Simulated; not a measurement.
# Ba2V3O4Cl2, a composed functional: a self-consistent calculation at fixed positions

Program: an electronic-structure code (development build), plane waves with its own PAW datasets. The cell is a known structure type with other elements put in, at an estimated volume. It was generated, and needn't be a real material.

## Input

Lengths are in Å, energies in eV and positions fractional. Keys for the starting density, mixing and convergence are left out.

```yaml
crystal:
  lattice:
    - [0.0, 5.49982211, 0.0]
    - [5.49982211, 0.0, 0.0]
    - [2.74991155, 2.74991155, -6.88250348]
  atoms:
    - { symbol: Ba, position: [0.36, 0.36, 0.28] }
    - { symbol: Ba, position: [0.64, 0.64, 0.72] }
    - { symbol: V, position: [0.5, 0.0, 0.0] }
    - { symbol: V, position: [0.0, 0.5, 0.0] }
    - { symbol: V, position: [0.0, 0.0, 0.0] }
    - { symbol: O, position: [0.25, 0.25, 0.0] }
    - { symbol: O, position: [0.25, 0.75, 0.0] }
    - { symbol: O, position: [0.75, 0.75, 0.0] }
    - { symbol: O, position: [0.75, 0.25, 0.0] }
    - { symbol: Cl, position: [0.75, 0.25, 0.5] }
    - { symbol: Cl, position: [0.25, 0.75, 0.5] }
kpoints:
  mp_grid: { grid: [4, 4, 3], shift: [0.0, 0.0, 0.5] }
magnetization:
  spin_polarized: false
scf:
  occupations: { method: fermi_dirac, width: 0.0515 }
  lower_state_search: "off"
hamiltonian:
  pseudopotentials: { kind: paw }
  xc: { exchange: r2scan, correlation: pbesol }
basis:
  ecutwfc: 500
```

## Result

- Free energy: -25177.8665 eV per cell, -2288.8970 eV per atom (its zero depends on the PAW datasets)
- Energy extrapolated to zero smearing: -25177.8263 eV per cell
- Valence electrons: 97
- k-points at the start of the run: 17
- Spin: not polarised

Electrons near each atom are the smooth valence density's integral over a sphere (radii in Å: Ba 1.40, V 1.40, O 0.95, Cl 1.28). The spheres may overlap, only waves up to 11 Å⁻¹ are summed, and the values aren't ionic charges.

| Atom | Electrons |
|---|---|
| Ba 1 | 7.40 |
| Ba 2 | 7.40 |
| V 3 | 12.88 |
| V 4 | 12.88 |
| V 5 | 12.91 |
| O 6 | 5.83 |
| O 7 | 5.83 |
| O 8 | 5.83 |
| O 9 | 5.83 |
| Cl 10 | 6.28 |
| Cl 11 | 6.28 |

Long-wave Fourier components of the smooth valence density, as its integral over the cell times exp(-iG·r), in electrons:

| h k l | d, Å | Re | Im |
|---|---|---|---|
| 0 0 1 | 6.883 | 42.6 | 0.00 |
| 0 1 0 | 5.107 | 2.47 | 0.00 |
| 0 1 1 | 5.107 | 2.47 | 0.00 |
| 1 0 0 | 5.107 | 2.47 | 0.00 |
| 1 0 1 | 5.107 | 2.47 | 0.00 |
| 1 1 1 | 3.889 | -9.16 | 0.00 |
| 1 -1 0 | 3.889 | -9.16 | 0.00 |
| 0 1 -1 | 3.523 | 16.8 | 0.00 |
| 1 0 -1 | 3.523 | 16.8 | 0.00 |
| 0 1 2 | 3.523 | 16.8 | 0.00 |
| 1 0 2 | 3.523 | 16.8 | 0.00 |
| 0 0 2 | 3.441 | 46.8 | 0.00 |
| 1 1 0 | 3.386 | -2.23 | 0.00 |
| 1 -1 -1 | 3.386 | -2.22 | 0.00 |

This state isn't known to be the ground state.
